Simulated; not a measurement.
# NiCa2N2, HSE06: a self-consistent calculation at fixed positions

Program: an electronic-structure code (development build), plane waves with its own PAW datasets. The cell is strained, with displaced atoms. It was generated, and needn't be a real material.

## Input

Lengths are in Å, energies in eV and positions fractional. Keys for the starting density, mixing and convergence are left out.

```yaml
crystal:
  lattice:
    - [-0.005142, 3.650204, 0.069861]
    - [3.523315, -0.005142, -0.0121]
    - [1.77974, 1.703282, -6.143195]
  atoms:
    - { symbol: Ni, position: [0.021415, 0.993824, 0.00955], spin: 2.0 }
    - { symbol: Ca, position: [0.372021, 0.330597, 0.30458], spin: 0.0 }
    - { symbol: Ca, position: [0.655699, 0.665183, 0.695072], spin: 0.0 }
    - { symbol: "N", position: [0.16573, 0.138249, 0.711529], spin: 0.0 }
    - { symbol: "N", position: [0.856769, 0.897302, 0.28041], spin: 0.0 }
kpoints:
  mp_grid: { grid: [5, 5, 3], shift: [0, 0, 0] }
magnetization:
  spin_polarized: true
scf:
  occupations: { method: fermi_dirac, width: 0.1473 }
hamiltonian:
  pseudopotentials: { kind: paw }
  xc: hse06
basis:
  ecutwfc: 420
```

## Result

- Free energy: -10244.1210 eV per cell, -2048.8242 eV per atom (its zero depends on the PAW datasets)
- Energy extrapolated to zero smearing: -10244.1207 eV per cell
- Valence electrons: 48
- k-points at the start of the run: 38
- Spin: collinear
- Total spin moment of the cell: about 2.0 μB

Electrons near each atom are the smooth valence density's integral over a sphere (radii in Å: Ni 1.38, Ca 1.40, N 1.02). The spheres may overlap, only waves up to 11 Å⁻¹ are summed, and the values aren't ionic charges. The spin moments are the program's own, from other spheres that don't overlap.

| Atom | Electrons | Spin moment, μB |
|---|---|---|
| Ni 1 | 18.40 | 1.25 |
| Ca 2 | 8.56 | 0.01 |
| Ca 3 | 8.54 | 0.01 |
| N 4 | 4.82 | 0.24 |
| N 5 | 4.97 | 0.25 |

Long-wave Fourier components of the smooth valence density, as its integral over the cell times exp(-iG·r), in electrons:

| h k l | d, Å | Re | Im |
|---|---|---|---|
| 0 0 1 | 6.169 | 8.90 | -1.03 |
| 1 0 0 | 3.536 | 10.9 | -1.58 |
| 1 0 1 | 3.462 | 13.0 | -2.46 |
| 0 1 1 | 3.394 | 10.2 | -0.75 |
| 0 1 0 | 3.382 | 13.7 | -0.17 |
| 0 0 2 | 3.084 | -1.97 | -2.04 |
| 1 0 -1 | 2.783 | 16.9 | -1.26 |
| 0 1 2 | 2.684 | 16.4 | -0.53 |
| 1 0 2 | 2.678 | 16.9 | -3.97 |
| 0 1 -1 | 2.667 | 17.5 | 2.10 |
| 1 -1 0 | 2.538 | 27.3 | -2.81 |
| 1 1 1 | 2.531 | 27.4 | -3.52 |
| 1 -1 -1 | 2.373 | 7.69 | -1.18 |
| 1 1 0 | 2.360 | 7.53 | -0.68 |

This state isn't known to be the ground state.
